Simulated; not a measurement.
# Sb3CuHf2, PBE: a self-consistent calculation at fixed positions

Program: an electronic-structure code (development build), plane waves with its own PAW datasets. The cell matches entry 1526691 of the Crystallography Open Database, at 1.032 times its volume per atom.

## Input

Lengths are in Å, energies in eV and positions fractional. Keys for the starting density, mixing and convergence are left out.

```yaml
crystal:
  lattice:
    - [3.96291, 0.0, 0.0]
    - [0.0, 3.96291, 0.0]
    - [0.0, 0.0, 8.685237]
  atoms:
    - { symbol: Sb, position: [0.5, 0.5, 0.0] }
    - { symbol: Cu, position: [0.0, 0.0, 0.0] }
    - { symbol: Hf, position: [0.0, 0.5, 0.734] }
    - { symbol: Hf, position: [0.5, 0.0, 0.266] }
    - { symbol: Sb, position: [0.0, 0.5, 0.382] }
    - { symbol: Sb, position: [0.5, 0.0, 0.618] }
kpoints:
  mp_grid: { grid: [5, 5, 2], shift: [0.0, 0.0, 0.5] }
magnetization:
  spin_polarized: false
scf:
  occupations: { method: fermi_dirac, width: 0.0244 }
  lower_state_search: "off"
hamiltonian:
  pseudopotentials: { kind: paw }
  xc: pbe
basis:
  ecutwfc: 420
```

## Result

- Free energy: -57523.4401 eV per cell, -9587.2400 eV per atom (its zero depends on the PAW datasets)
- Energy extrapolated to zero smearing: -57523.4355 eV per cell
- Valence electrons: 116
- k-points at the start of the run: 6
- Spin: not polarised

Electrons near each atom are the smooth valence density's integral over a sphere (radii in Å: Sb 1.40, Cu 1.40, Hf 1.40). The spheres may overlap, only waves up to 11 Å⁻¹ are summed, and the values aren't ionic charges.

| Atom | Electrons |
|---|---|
| Sb 1 | 13.18 |
| Cu 2 | 18.41 |
| Hf 3 | 23.87 |
| Hf 4 | 23.87 |
| Sb 5 | 13.22 |
| Sb 6 | 13.22 |

Long-wave Fourier components of the smooth valence density, as its integral over the cell times exp(-iG·r), in electrons:

| h k l | d, Å | Re | Im |
|---|---|---|---|
| 0 0 1 | 8.685 | 6.76 | 0.00 |
| 0 0 2 | 4.343 | -11.2 | 0.00 |
| 0 1 0 | 3.963 | 5.30 | 0.00 |
| 1 0 0 | 3.963 | 5.30 | 0.00 |
| 0 1 1 | 3.605 | 5.47 | -24.6 |
| 0 1 -1 | 3.605 | 5.47 | 24.6 |
| 1 0 1 | 3.605 | 5.47 | 24.6 |
| 1 0 -1 | 3.605 | 5.47 | -24.6 |
| 0 1 2 | 2.927 | 5.71 | -10.5 |
| 0 1 -2 | 2.927 | 5.71 | 10.5 |
| 1 0 2 | 2.927 | 5.71 | 10.5 |
| 1 0 -2 | 2.927 | 5.71 | -10.5 |
| 0 0 3 | 2.895 | 43.5 | 0.00 |
| 1 1 0 | 2.802 | -27.3 | 0.00 |

This state isn't known to be the ground state.
